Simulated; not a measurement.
# Pd3S8P2, PBE: a self-consistent calculation at fixed positions

Program: an electronic-structure code (development build), plane waves with its own PAW datasets. The cell is disordered. It was generated, and needn't be a real material.

## Input

Lengths are in Å, energies in eV and positions fractional. Keys for the starting density, mixing and convergence are left out.

```yaml
crystal:
  lattice:
    - [7.58569, 1.34983, 0.642713]
    - [0.162748, 7.212317, 0.313638]
    - [-1.534393, 0.779879, 5.481997]
  atoms:
    - { symbol: Pd, position: [0.610317, 0.050685, 0.079527] }
    - { symbol: Pd, position: [0.617684, 0.370313, 0.624977] }
    - { symbol: Pd, position: [0.265196, 0.881868, 0.161316] }
    - { symbol: S, position: [0.9234, 0.774525, 0.980741] }
    - { symbol: S, position: [0.149612, 0.555423, 0.416639] }
    - { symbol: S, position: [0.685588, 0.545033, 0.056234] }
    - { symbol: S, position: [0.980224, 0.269873, 0.505637] }
    - { symbol: S, position: [0.032995, 0.887297, 0.556952] }
    - { symbol: S, position: [0.935744, 0.212501, 0.038967] }
    - { symbol: P, position: [0.341869, 0.21156, 0.365776] }
    - { symbol: P, position: [0.493736, 0.854032, 0.673021] }
    - { symbol: S, position: [0.770674, 0.696034, 0.457663] }
    - { symbol: S, position: [0.219862, 0.334712, 0.875801] }
kpoints:
  mp_grid: { grid: [3, 3, 3], shift: [0.5, 0.5, 0.5] }
magnetization:
  spin_polarized: false
scf:
  occupations: { method: fermi_dirac }
  lower_state_search: "off"
hamiltonian:
  pseudopotentials: { kind: paw }
  xc: pbe
basis:
  ecutwfc: 420
```

## Result

- Free energy: -29633.6981 eV per cell, -2279.5152 eV per atom (its zero depends on the PAW datasets)
- Energy extrapolated to zero smearing: -29633.4988 eV per cell
- Valence electrons: 112
- k-points at the start of the run: 14
- Spin: not polarised

Electrons near each atom are the smooth valence density's integral over a sphere (radii in Å: Pd 1.40, S 1.32, P 1.39). The spheres may overlap, only waves up to 11 Å⁻¹ are summed, and the values aren't ionic charges.

| Atom | Electrons |
|---|---|
| Pd 1 | 16.81 |
| Pd 2 | 16.81 |
| Pd 3 | 16.82 |
| S 4 | 4.84 |
| S 5 | 4.93 |
| S 6 | 4.87 |
| S 7 | 4.88 |
| S 8 | 4.88 |
| S 9 | 4.85 |
| P 10 | 3.89 |
| P 11 | 3.79 |
| S 12 | 4.89 |
| S 13 | 4.88 |

Long-wave Fourier components of the smooth valence density, as its integral over the cell times exp(-iG·r), in electrons:

| h k l | d, Å | Re | Im |
|---|---|---|---|
| 1 0 0 | 7.422 | -10.8 | 6.27 |
| 0 1 0 | 6.918 | 11.1 | -4.80 |
| 1 1 0 | 5.779 | 6.90 | -1.09 |
| 0 0 1 | 5.547 | 6.23 | -9.84 |
| 1 0 -1 | 4.943 | 8.39 | 0.55 |
| 0 1 1 | 4.852 | 34.6 | -14.1 |
| 1 -1 0 | 4.557 | -15.0 | -17.6 |
| 1 -1 -1 | 4.082 | -14.6 | -6.85 |
| 1 0 1 | 4.070 | -16.5 | -3.13 |
| 1 1 1 | 4.041 | -13.4 | 8.02 |
| 1 1 -1 | 3.963 | -5.11 | -4.06 |
| 0 1 -1 | 3.943 | 9.81 | 22.7 |
| 2 0 0 | 3.711 | -7.22 | -22.9 |
| 2 1 0 | 3.644 | -10.6 | -5.93 |

This state isn't known to be the ground state.
